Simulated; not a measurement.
# Na, a composed functional: a self-consistent calculation at fixed positions

Program: an electronic-structure code (development build), plane waves with its own PAW datasets. The cell is a known structure type with other elements put in, at an estimated volume. It was generated, and needn't be a real material.

## Input

Lengths are in Å, energies in eV and positions fractional. Keys for the starting density, mixing and convergence are left out.

```yaml
crystal:
  lattice:
    - [0.0, 2.632319, 2.632319]
    - [2.632319, 0.0, 2.632319]
    - [2.632319, 2.632319, 0.0]
  atoms:
    - { symbol: Na, position: [0.0, 0.0, 0.0] }
kpoints:
  mp_grid: { grid: [6, 6, 6], shift: [0.0, 0.0, 0.0] }
magnetization:
  spin_polarized: false
scf:
  occupations: { method: methfessel_paxton, width: 0.1159 }
  lower_state_search: "off"
hamiltonian:
  pseudopotentials: { kind: paw }
  xc:
    exchange: { pbe: { weight: 1.0, kappa: 0.891, mu: 0.2237 } }
    correlation: pbesol
basis:
  ecutwfc: 420
```

## Result

- Free energy: -1489.2155 eV per cell, -1489.2155 eV per atom (its zero depends on the PAW datasets)
- Energy extrapolated to zero smearing: -1489.2152 eV per cell
- Valence electrons: 9
- k-points at the start of the run: 16
- Spin: not polarised

Electrons near each atom are the smooth valence density's integral over a sphere (radii in Å: Na 1.40). The spheres may overlap, only waves up to 11 Å⁻¹ are summed, and the values aren't ionic charges.

| Atom | Electrons |
|---|---|
| Na 1 | 8.22 |

Long-wave Fourier components of the smooth valence density, as its integral over the cell times exp(-iG·r), in electrons:

| h k l | d, Å | Re | Im |
|---|---|---|---|
| 0 0 1 | 3.039 | 6.66 | 0.00 |
| 0 1 0 | 3.039 | 6.66 | 0.00 |
| 1 0 0 | 3.039 | 6.66 | 0.00 |
| 1 1 1 | 3.039 | 6.66 | 0.00 |
| 0 1 1 | 2.632 | 6.28 | 0.00 |
| 1 0 1 | 2.632 | 6.28 | 0.00 |
| 1 1 0 | 2.632 | 6.28 | 0.00 |
| 0 1 -1 | 1.861 | 5.04 | 0.00 |
| 1 0 -1 | 1.861 | 5.04 | 0.00 |
| 1 1 2 | 1.861 | 5.04 | 0.00 |
| 1 2 1 | 1.861 | 5.04 | 0.00 |
| 1 -1 0 | 1.861 | 5.04 | 0.00 |
| 2 1 1 | 1.861 | 5.04 | 0.00 |
| 0 1 2 | 1.587 | 4.28 | 0.00 |

This state isn't known to be the ground state.
